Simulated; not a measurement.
# Rb2H4Mg, r2SCAN: a self-consistent calculation at fixed positions

Program: an electronic-structure code (development build), plane waves with its own PAW datasets. The cell is a known structure type with other elements put in, at an estimated volume. It was generated, and needn't be a real material.

## Input

Lengths are in Å, energies in eV and positions fractional. Keys for the starting density, mixing and convergence are left out.

```yaml
crystal:
  lattice:
    - [0.0, 4.241245, 0.0]
    - [4.241245, 0.0, 0.0]
    - [2.120623, 2.120623, -7.239663]
  atoms:
    - { symbol: Rb, position: [0.358, 0.358, 0.284] }
    - { symbol: Rb, position: [0.642, 0.642, 0.716] }
    - { symbol: H, position: [0.5, 0.0, 0.0] }
    - { symbol: H, position: [0.0, 0.5, 0.0] }
    - { symbol: Mg, position: [0.0, 0.0, 0.0] }
    - { symbol: H, position: [0.137, 0.137, 0.726] }
    - { symbol: H, position: [0.863, 0.863, 0.274] }
kpoints:
  mp_grid: { grid: [5, 5, 3], shift: [0.5, 0.5, 0.5] }
magnetization:
  spin_polarized: false
scf:
  occupations: { method: fermi_dirac, width: 0.0607 }
  lower_state_search: "off"
hamiltonian:
  pseudopotentials: { kind: paw }
  xc: r2scan
basis:
  ecutwfc: 500
```

## Result

- Free energy: -8548.4377 eV per cell, -1221.2054 eV per atom (its zero depends on the PAW datasets)
- Energy extrapolated to zero smearing: -8548.4377 eV per cell
- Valence electrons: 32
- k-points at the start of the run: 24
- Spin: not polarised

Electrons near each atom are the smooth valence density's integral over a sphere (radii in Å: Rb 1.40, H 0.66, Mg 1.40). The spheres may overlap, only waves up to 11 Å⁻¹ are summed, and the values aren't ionic charges.

| Atom | Electrons |
|---|---|
| Rb 1 | 7.47 |
| Rb 2 | 7.47 |
| H 3 | 0.65 |
| H 4 | 0.65 |
| Mg 5 | 8.89 |
| H 6 | 0.64 |
| H 7 | 0.64 |

Long-wave Fourier components of the smooth valence density, as the integral over the cell of the density times exp(-iG·r), in electrons:

| h k l | d, Å | Re | Im |
|---|---|---|---|
| 0 0 1 | 7.240 | 7.76 | 0.00 |
| 0 1 0 | 4.070 | 2.11 | 0.00 |
| 0 1 1 | 4.070 | 2.11 | 0.00 |
| 1 0 0 | 4.070 | 2.11 | 0.00 |
| 1 0 1 | 4.070 | 2.11 | 0.00 |
| 0 0 2 | 3.620 | -1.81 | 0.00 |
| 0 1 2 | 3.186 | 13.8 | 0.00 |
| 0 1 -1 | 3.186 | 13.8 | 0.00 |
| 1 0 2 | 3.186 | 13.8 | 0.00 |
| 1 0 -1 | 3.186 | 13.8 | 0.00 |
| 1 1 1 | 2.999 | 15.5 | 0.00 |
| 1 -1 0 | 2.999 | 15.5 | 0.00 |
| 1 -1 1 | 2.771 | 3.40 | 0.00 |
| 1 -1 -1 | 2.771 | 3.40 | 0.00 |

This state isn't known to be the ground state.
